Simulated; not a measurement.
# Sc2Sb2, PBE: a self-consistent calculation at fixed positions

Program: an electronic-structure code (development build), plane waves with its own PAW datasets. The cell is strained, with displaced atoms. It was generated, and needn't be a real material.

## Input

Lengths are in Å, energies in eV and positions fractional. Keys for the starting density, mixing and convergence are left out.

```yaml
crystal:
  lattice:
    - [-3.001827, 5.977875, 2.973052]
    - [3.008548, -0.00181, 2.983392]
    - [2.998134, 2.982789, 0.008604]
  atoms:
    - { symbol: Sc, position: [0.227551, 0.764342, 0.5368] }
    - { symbol: Sc, position: [0.729915, 0.31713, 0.484553] }
    - { symbol: Sb, position: [0.9943, 0.045486, 0.932268] }
    - { symbol: Sb, position: [0.521161, 0.532685, 0.988999] }
kpoints:
  mp_grid: { grid: [3, 5, 5], shift: [0.5, 0.5, 0.0] }
magnetization:
  spin_polarized: false
scf:
  occupations: { method: fermi_dirac }
  lower_state_search: "off"
hamiltonian:
  pseudopotentials: { kind: paw }
  xc: pbe
basis:
  ecutwfc: 420
```

## Result

- Free energy: -17243.8630 eV per cell, -4310.9657 eV per atom (its zero depends on the PAW datasets)
- Energy extrapolated to zero smearing: -17243.8508 eV per cell
- Valence electrons: 52
- k-points at the start of the run: 38
- Spin: not polarised

Electrons near each atom are the smooth valence density's integral over a sphere (radii in Å: Sc 1.40, Sb 1.40). The spheres may overlap, only waves up to 11 Å⁻¹ are summed, and the values aren't ionic charges.

| Atom | Electrons |
|---|---|
| Sc 1 | 9.40 |
| Sc 2 | 9.51 |
| Sb 3 | 13.30 |
| Sb 4 | 13.29 |

Long-wave Fourier components of the smooth valence density, as the integral over the cell of the density times exp(-iG·r), in electrons:

| h k l | d, Å | Re | Im |
|---|---|---|---|
| 1 0 0 | 6.898 | 0.24 | 2.29 |
| 0 1 1 | 3.618 | 0.03 | 2.86 |
| 0 1 0 | 3.598 | -2.53 | -0.23 |
| 1 0 1 | 3.597 | 1.23 | 5.36 |
| 1 -1 0 | 3.457 | 6.62 | -1.42 |
| 1 1 1 | 3.454 | 5.68 | 1.74 |
| 2 0 0 | 3.449 | 6.06 | -5.66 |
| 0 0 1 | 3.441 | 5.22 | 5.76 |
| 1 -1 -1 | 3.002 | 28.9 | 4.63 |
| 2 0 1 | 2.986 | 28.5 | 4.95 |
| 1 1 0 | 2.977 | 29.0 | -6.62 |
| 2 -1 0 | 2.751 | 1.04 | 4.25 |
| 2 1 1 | 2.739 | 0.28 | 4.96 |
| 1 0 -1 | 2.735 | -2.42 | -1.92 |

This state isn't known to be the ground state.
